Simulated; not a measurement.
# LuNaS2, r2SCAN: a self-consistent calculation at fixed positions

Program: an electronic-structure code (development build), plane waves with its own PAW datasets. The cell is a slab in vacuum. It was generated, and needn't be a real material.

## Input

Lengths are in Å, energies in eV and positions fractional. Keys for the starting density, mixing and convergence are left out.

```yaml
crystal:
  lattice:
    - [7.141082, 0.0, 0.0]
    - [-1.143401, -3.849201, 0.0]
    - [0.0, 0.0, 10.573673]
  atoms:
    - { symbol: Lu, position: [0.480931, 0.736617, 0.128798] }
    - { symbol: Na, position: [0.927497, 0.421592, 0.269714] }
    - { symbol: S, position: [0.646475, 0.828563, 0.319617] }
    - { symbol: S, position: [0.193928, 0.060035, 0.217438] }
kpoints:
  mp_grid: { grid: [3, 5, 1], shift: [0.0, 0.0, 0.0] }
magnetization:
  spin_polarized: false
scf:
  occupations: { method: fermi_dirac }
  lower_state_search: "off"
hamiltonian:
  pseudopotentials: { kind: paw }
  xc: r2scan
basis:
  ecutwfc: 500
```

## Result

- Free energy: -18046.7749 eV per cell, -4511.6937 eV per atom (its zero depends on the PAW datasets)
- Energy extrapolated to zero smearing: -18046.7683 eV per cell
- Valence electrons: 46
- k-points at the start of the run: 8
- Spin: not polarised

Electrons near each atom are the smooth valence density's integral over a sphere (radii in Å: Lu 1.40, Na 1.40, S 1.32). The spheres may overlap, only waves up to 11 Å⁻¹ are summed, and the values aren't ionic charges.

| Atom | Electrons |
|---|---|
| Lu 1 | 22.87 |
| Na 2 | 8.26 |
| S 3 | 5.35 |
| S 4 | 5.17 |

Long-wave Fourier components of the smooth valence density, as its integral over the cell times exp(-iG·r), in electrons:

| h k l | d, Å | Re | Im |
|---|---|---|---|
| 0 0 1 | 10.574 | 13.9 | -36.9 |
| 1 0 0 | 6.846 | -16.4 | 0.00 |
| 1 0 1 | 5.746 | -13.3 | 4.75 |
| 1 0 -1 | 5.746 | -14.5 | -14.8 |
| 0 0 2 | 5.287 | -16.4 | -17.9 |
| 1 0 2 | 4.184 | -12.2 | 17.0 |
| 1 0 -2 | 4.184 | 2.24 | -20.8 |
| 1 -1 0 | 3.857 | -3.77 | 20.2 |
| 0 1 0 | 3.849 | -2.61 | 17.8 |
| 1 -1 1 | 3.623 | 14.6 | 15.0 |
| 1 -1 -1 | 3.623 | -14.0 | 7.17 |
| 0 1 1 | 3.617 | 11.5 | 14.4 |
| 0 1 -1 | 3.617 | -12.1 | 9.21 |
| 0 0 3 | 3.525 | -10.4 | -1.85 |

This state isn't known to be the ground state.
